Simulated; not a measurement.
# O6Cd2Mn2, r2SCAN: a self-consistent calculation at fixed positions

Program: an electronic-structure code (development build), plane waves with its own PAW datasets. The cell is a known structure type with other elements put in, at an estimated volume. It was generated, and needn't be a real material.

## Input

Lengths are in Å, energies in eV and positions fractional. Keys for the starting density, mixing and convergence are left out.

```yaml
crystal:
  lattice:
    - [5.348156, 0.0, 0.0]
    - [-2.674078, 4.631643, 0.0]
    - [0.0, 0.0, 4.51831]
  atoms:
    - { symbol: O, position: [0.1495, 0.299, 0.25] }
    - { symbol: O, position: [0.8505, 0.1495, 0.75] }
    - { symbol: O, position: [0.701, 0.8505, 0.25] }
    - { symbol: O, position: [0.8505, 0.701, 0.75] }
    - { symbol: O, position: [0.1495, 0.8505, 0.25] }
    - { symbol: O, position: [0.299, 0.1495, 0.75] }
    - { symbol: Cd, position: [0.3333, 0.6667, 0.75] }
    - { symbol: Cd, position: [0.6666, 0.3333, 0.25] }
    - { symbol: Mn, position: [0.0, 0.0, 0.0] }
    - { symbol: Mn, position: [0.0, 0.0, 0.5] }
kpoints:
  mp_grid: { grid: [4, 4, 4], shift: [0.0, 0.0, 0.5] }
magnetization:
  spin_polarized: false
scf:
  occupations: { method: fermi_dirac }
  lower_state_search: "off"
hamiltonian:
  pseudopotentials: { kind: paw }
  xc: r2scan
basis:
  ecutwfc: 500
```

## Result

- Free energy: -27750.5373 eV per cell, -2775.0537 eV per atom (its zero depends on the PAW datasets)
- Energy extrapolated to zero smearing: -27750.4321 eV per cell
- Valence electrons: 106
- k-points at the start of the run: 14
- Spin: not polarised

Electrons near each atom are the smooth valence density's integral over a sphere (radii in Å: O 0.95, Cd 1.40, Mn 1.40). The spheres may overlap, only waves up to 11 Å⁻¹ are summed, and the values aren't ionic charges.

| Atom | Electrons |
|---|---|
| O 1 | 5.78 |
| O 2 | 5.78 |
| O 3 | 5.78 |
| O 4 | 5.78 |
| O 5 | 5.78 |
| O 6 | 5.78 |
| Cd 7 | 18.28 |
| Cd 8 | 18.28 |
| Mn 9 | 17.85 |
| Mn 10 | 17.85 |

Long-wave Fourier components of the smooth valence density, as the integral over the cell of the density times exp(-iG·r), in electrons:

| h k l | d, Å | Re | Im |
|---|---|---|---|
| 0 1 0 | 4.632 | 17.9 | 0.00 |
| 1 0 0 | 4.632 | 17.8 | -0.01 |
| 1 -1 0 | 4.632 | 17.8 | -0.01 |
| 0 1 1 | 3.234 | -18.0 | 0.00 |
| 0 1 -1 | 3.234 | 18.0 | 0.00 |
| 1 0 1 | 3.234 | 18.0 | 0.01 |
| 1 0 -1 | 3.234 | -18.0 | -0.01 |
| 1 -1 1 | 3.234 | -18.0 | -0.01 |
| 1 -1 -1 | 3.234 | 18.0 | 0.01 |
| 1 1 0 | 2.674 | 36.4 | 0.01 |
| 1 -2 0 | 2.674 | 36.4 | 0.01 |
| 2 -1 0 | 2.674 | 36.4 | 0.02 |
| 0 2 0 | 2.316 | -4.14 | 0.00 |
| 2 0 0 | 2.316 | -4.13 | -0.01 |

This state isn't known to be the ground state. Spin polarisation was switched off, and a magnetic state may lie much lower.
